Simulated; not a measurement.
# Si2LuPt2, PBE: a self-consistent calculation at fixed positions

Program: an electronic-structure code (development build), plane waves with its own PAW datasets. The cell is strained, with displaced atoms. It was generated, and needn't be a real material.

## Input

Lengths are in Å, energies in eV and positions fractional. Keys for the starting density, mixing and convergence are left out.

```yaml
crystal:
  lattice:
    - [0.061479, 3.985371, -0.024317]
    - [4.118084, 0.061479, 0.00679]
    - [2.081542, 2.052933, -4.865364]
  atoms:
    - { symbol: Si, position: [0.371035, 0.357789, 0.236362] }
    - { symbol: Si, position: [0.689731, 0.61118, 0.762379] }
    - { symbol: Lu, position: [0.047159, 0.013134, 0.040915] }
    - { symbol: Pt, position: [0.774934, 0.205227, 0.464535] }
    - { symbol: Pt, position: [0.251954, 0.770525, 0.458466] }
kpoints:
  mp_grid: { grid: [5, 5, 4], shift: [0.5, 0.5, 0.0] }
magnetization:
  spin_polarized: false
scf:
  occupations: { method: fermi_dirac }
  lower_state_search: "off"
hamiltonian:
  pseudopotentials: { kind: paw }
  xc: pbe
basis:
  ecutwfc: 420
```

## Result

- Free energy: -41052.4862 eV per cell, -8210.4972 eV per atom (its zero depends on the PAW datasets)
- Energy extrapolated to zero smearing: -41052.4508 eV per cell
- Valence electrons: 69
- k-points at the start of the run: 51
- Spin: not polarised

Electrons near each atom are the smooth valence density's integral over a sphere (radii in Å: Si 1.40, Lu 1.40, Pt 1.40). The spheres may overlap, only waves up to 11 Å⁻¹ are summed, and the values aren't ionic charges.

| Atom | Electrons |
|---|---|
| Si 1 | 4.58 |
| Si 2 | 4.02 |
| Lu 3 | 23.07 |
| Pt 4 | 17.56 |
| Pt 5 | 17.61 |

Long-wave Fourier components of the smooth valence density, as its integral over the cell times exp(-iG·r), in electrons:

| h k l | d, Å | Re | Im |
|---|---|---|---|
| 0 0 1 | 4.856 | -7.58 | -12.5 |
| 0 1 0 | 3.795 | 22.0 | -1.47 |
| 0 1 1 | 3.785 | 10.8 | -8.29 |
| 1 0 1 | 3.702 | 10.9 | -9.89 |
| 1 0 0 | 3.670 | 18.3 | -5.40 |
| 1 1 1 | 2.907 | -4.97 | -15.1 |
| 1 -1 0 | 2.820 | -1.62 | -0.87 |
| 0 1 -1 | 2.549 | 12.0 | 3.45 |
| 0 1 2 | 2.540 | 15.9 | -6.97 |
| 1 0 2 | 2.528 | 12.8 | -10.4 |
| 1 1 2 | 2.502 | 25.7 | -3.73 |
| 1 0 -1 | 2.498 | 15.1 | -0.43 |
| 1 1 0 | 2.487 | 31.4 | -5.70 |
| 1 -1 1 | 2.451 | 30.2 | -5.53 |

This state isn't known to be the ground state.
